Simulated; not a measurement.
# Te2AgIn, r2SCAN: a self-consistent calculation at fixed positions

Program: an electronic-structure code (development build), plane waves with its own PAW datasets. The cell is a known structure type with other elements put in, then strained and with its atoms displaced. It was generated, and needn't be a real material.

## Input

Lengths are in Å, energies in eV and positions fractional. Keys for the starting density, mixing and convergence are left out.

```yaml
crystal:
  lattice:
    - [-0.011784, 3.894054, 3.88741]
    - [3.806226, -0.011734, 3.887359]
    - [3.7819, 3.869679, 0.012592]
  atoms:
    - { symbol: Te, position: [0.217794, 0.251362, 0.248448] }
    - { symbol: Ag, position: [0.708695, 0.777792, 0.716127] }
    - { symbol: In, position: [0.020351, 0.990659, 0.986418] }
    - { symbol: Te, position: [0.520438, 0.488005, 0.500251] }
kpoints:
  mp_grid: { grid: [4, 4, 4], shift: [0.0, 0.5, 0.5] }
magnetization:
  spin_polarized: false
scf:
  occupations: { method: cold, width: 0.0404 }
  lower_state_search: "off"
hamiltonian:
  pseudopotentials: { kind: paw }
  xc: r2scan
basis:
  ecutwfc: 500
```

## Result

- Free energy: -27204.2886 eV per cell, -6801.0721 eV per atom (its zero depends on the PAW datasets)
- Energy extrapolated to zero smearing: -27204.2881 eV per cell
- Valence electrons: 64
- k-points at the start of the run: 32
- Spin: not polarised

Electrons near each atom are the smooth valence density's integral over a sphere (radii in Å: Te 1.40, Ag 1.40, In 1.40). The spheres may overlap, only waves up to 11 Å⁻¹ are summed, and the values aren't ionic charges.

| Atom | Electrons |
|---|---|
| Te 1 | 13.96 |
| Ag 2 | 17.86 |
| In 3 | 11.27 |
| Te 4 | 13.96 |

Long-wave Fourier components of the smooth valence density, as the integral over the cell of the density times exp(-iG·r), in electrons:

| h k l | d, Å | Re | Im |
|---|---|---|---|
| 0 1 0 | 4.466 | 0.20 | 2.77 |
| 1 0 0 | 4.466 | -3.98 | 3.39 |
| 1 1 1 | 4.448 | -0.29 | -2.10 |
| 0 0 1 | 4.428 | -5.63 | 3.85 |
| 1 0 1 | 3.888 | -3.84 | -11.0 |
| 1 1 0 | 3.881 | -5.38 | -4.67 |
| 0 1 1 | 3.800 | -5.69 | 1.55 |
| 2 1 1 | 2.751 | 33.3 | 7.36 |
| 0 1 -1 | 2.742 | 35.0 | -4.15 |
| 1 -1 0 | 2.730 | 34.2 | 3.76 |
| 1 2 1 | 2.720 | 35.3 | 3.78 |
| 1 0 -1 | 2.711 | 35.2 | -0.33 |
| 1 1 2 | 2.705 | 33.7 | 7.73 |
| 2 0 1 | 2.346 | 2.67 | -0.05 |

This state isn't known to be the ground state.
